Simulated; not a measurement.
# SeIn2, Hartree-Fock: a self-consistent calculation at fixed positions

Program: an electronic-structure code (development build), plane waves with its own PAW datasets. The cell is a known structure type with other elements put in, at an estimated volume. It was generated, and needn't be a real material.

## Input

Lengths are in Å, energies in eV and positions fractional. Keys for the starting density, mixing and convergence are left out.

```yaml
crystal:
  lattice:
    - [0.0, 3.494801, 3.494801]
    - [3.494801, 0.0, 3.494801]
    - [3.494801, 3.494801, 0.0]
  atoms:
    - { symbol: Se, position: [0.0, 0.0, 0.0] }
    - { symbol: In, position: [0.25, 0.25, 0.25] }
    - { symbol: In, position: [0.75, 0.75, 0.75] }
kpoints:
  mp_grid: { grid: [3, 3, 3], shift: [0, 0, 0] }
magnetization:
  spin_polarized: false
scf:
  occupations: { method: gaussian, width: 0.0242 }
hamiltonian:
  pseudopotentials: { kind: paw }
  xc: hf
basis:
  ecutwfc: 420
```

## Result

The hybrid ran on the mesh above. Its free energy and density were then corrected to a 5×5×5 mesh, by adding the change that a PBE run showed between the two meshes.

- Free energy: -16507.2031 eV per cell, -5502.4010 eV per atom (its zero depends on the PAW datasets)
- Valence electrons: 42
- k-points at the start of the run: 4
- Spin: not polarised

Electrons near each atom are the smooth valence density's integral over a sphere (radii in Å: Se 1.40, In 1.40). The spheres may overlap, only waves up to 11 Å⁻¹ are summed, and the values aren't ionic charges.

| Atom | Electrons |
|---|---|
| Se 1 | 15.07 |
| In 2 | 11.31 |
| In 3 | 11.31 |

Long-wave Fourier components of the smooth valence density, as its integral over the cell times exp(-iG·r), in electrons:

| h k l | d, Å | Re | Im |
|---|---|---|---|
| 0 1 0 | 4.035 | 12.9 | 0.00 |
| 1 0 0 | 4.035 | 12.9 | 0.00 |
| 0 0 1 | 4.035 | 12.9 | 0.00 |
| 1 1 1 | 4.035 | 12.9 | 0.00 |
| 1 1 0 | 3.495 | -5.08 | 0.00 |
| 0 1 1 | 3.495 | -5.08 | 0.00 |
| 1 0 1 | 3.495 | -5.08 | 0.00 |
| 1 -1 0 | 2.471 | 22.0 | 0.00 |
| 0 1 -1 | 2.471 | 22.0 | 0.00 |
| 1 0 -1 | 2.471 | 22.0 | 0.00 |
| 1 2 1 | 2.471 | 22.0 | 0.00 |
| 2 1 1 | 2.471 | 22.0 | 0.00 |
| 1 1 2 | 2.471 | 22.0 | 0.00 |
| 0 2 1 | 2.107 | 8.10 | 0.00 |

This state isn't known to be the ground state.
